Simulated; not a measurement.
# O8C4H4, a composed functional: a self-consistent calculation at fixed positions

Program: an electronic-structure code (development build), plane waves with its own PAW datasets. The cell is strained, with displaced atoms. It was generated, and needn't be a real material.

## Input

Lengths are in Å, energies in eV and positions fractional. Keys for the starting density, mixing and convergence are left out.

```yaml
crystal:
  lattice:
    - [5.538388, 0.02294, -0.07863]
    - [0.025688, 6.182921, 0.056415]
    - [-2.537672, 0.035795, 4.998072]
  atoms:
    - { symbol: O, position: [0.310106, 0.590969, 0.176453] }
    - { symbol: O, position: [0.670913, 0.104686, 0.310132] }
    - { symbol: O, position: [0.670286, 0.40135, 0.820541] }
    - { symbol: O, position: [0.321124, 0.893506, 0.682093] }
    - { symbol: O, position: [0.177171, 0.396152, 0.808983] }
    - { symbol: O, position: [0.837564, 0.895571, 0.708328] }
    - { symbol: O, position: [0.840889, 0.59862, 0.195295] }
    - { symbol: O, position: [0.17004, 0.109296, 0.295171] }
    - { symbol: C, position: [0.361596, 0.505784, 0.003262] }
    - { symbol: C, position: [0.667242, 0.003502, 0.516275] }
    - { symbol: C, position: [0.641141, 0.499934, 0.998043] }
    - { symbol: C, position: [0.363431, 0.999375, 0.513599] }
    - { symbol: H, position: [0.010059, 0.393499, 0.803511] }
    - { symbol: H, position: [0.977056, 0.88646, 0.679837] }
    - { symbol: H, position: [0.996074, 0.595684, 0.201537] }
    - { symbol: H, position: [0.015213, 0.111617, 0.319829] }
kpoints:
  mp_grid: { grid: [4, 3, 4], shift: [0.0, 0.5, 0.0] }
magnetization:
  spin_polarized: false
scf:
  occupations: { method: fermi_dirac, width: 0.0295 }
  lower_state_search: "off"
hamiltonian:
  pseudopotentials: { kind: paw }
  xc: { exchange: r2scan, correlation: pbe }
basis:
  ecutwfc: 500
```

## Result

- Free energy: -5612.9838 eV per cell, -350.8115 eV per atom (its zero depends on the PAW datasets)
- Energy extrapolated to zero smearing: -5612.9838 eV per cell
- Valence electrons: 68
- k-points at the start of the run: 26
- Spin: not polarised

Electrons near each atom are the smooth valence density's integral over a sphere (radii in Å: O 0.95, C 1.06, H 0.66). The spheres may overlap, only waves up to 11 Å⁻¹ are summed, and the values aren't ionic charges.

| Atom | Electrons |
|---|---|
| O 1 | 5.96 |
| O 2 | 5.84 |
| O 3 | 5.96 |
| O 4 | 5.94 |
| O 5 | 6.18 |
| O 6 | 6.30 |
| O 7 | 6.23 |
| O 8 | 6.07 |
| C 9 | 5.41 |
| C 10 | 5.32 |
| C 11 | 5.40 |
| C 12 | 5.08 |
| H 13 | 1.19 |
| H 14 | 1.38 |
| H 15 | 1.43 |
| H 16 | 1.15 |

Long-wave Fourier components of the smooth valence density, as its integral over the cell times exp(-iG·r), in electrons:

| h k l | d, Å | Re | Im |
|---|---|---|---|
| 0 1 0 | 6.182 | -0.77 | -0.47 |
| 0 0 1 | 4.961 | 1.25 | 0.34 |
| 1 0 0 | 4.902 | -3.44 | -0.52 |
| 1 0 -1 | 4.769 | 0.12 | 0.59 |
| 0 1 1 | 3.905 | -23.7 | 0.65 |
| 1 1 0 | 3.871 | 0.06 | 1.45 |
| 0 1 -1 | 3.834 | -21.4 | -0.79 |
| 1 -1 0 | 3.812 | 0.22 | -0.05 |
| 1 -1 -1 | 3.780 | 6.30 | -0.79 |
| 1 1 -1 | 3.772 | 5.54 | -0.55 |
| 0 2 0 | 3.091 | 19.3 | 0.01 |
| 1 0 1 | 2.881 | -0.28 | -0.99 |
| 1 0 -2 | 2.800 | -4.93 | 0.18 |
| 2 0 -1 | 2.768 | 0.36 | -0.28 |

This state isn't known to be the ground state.
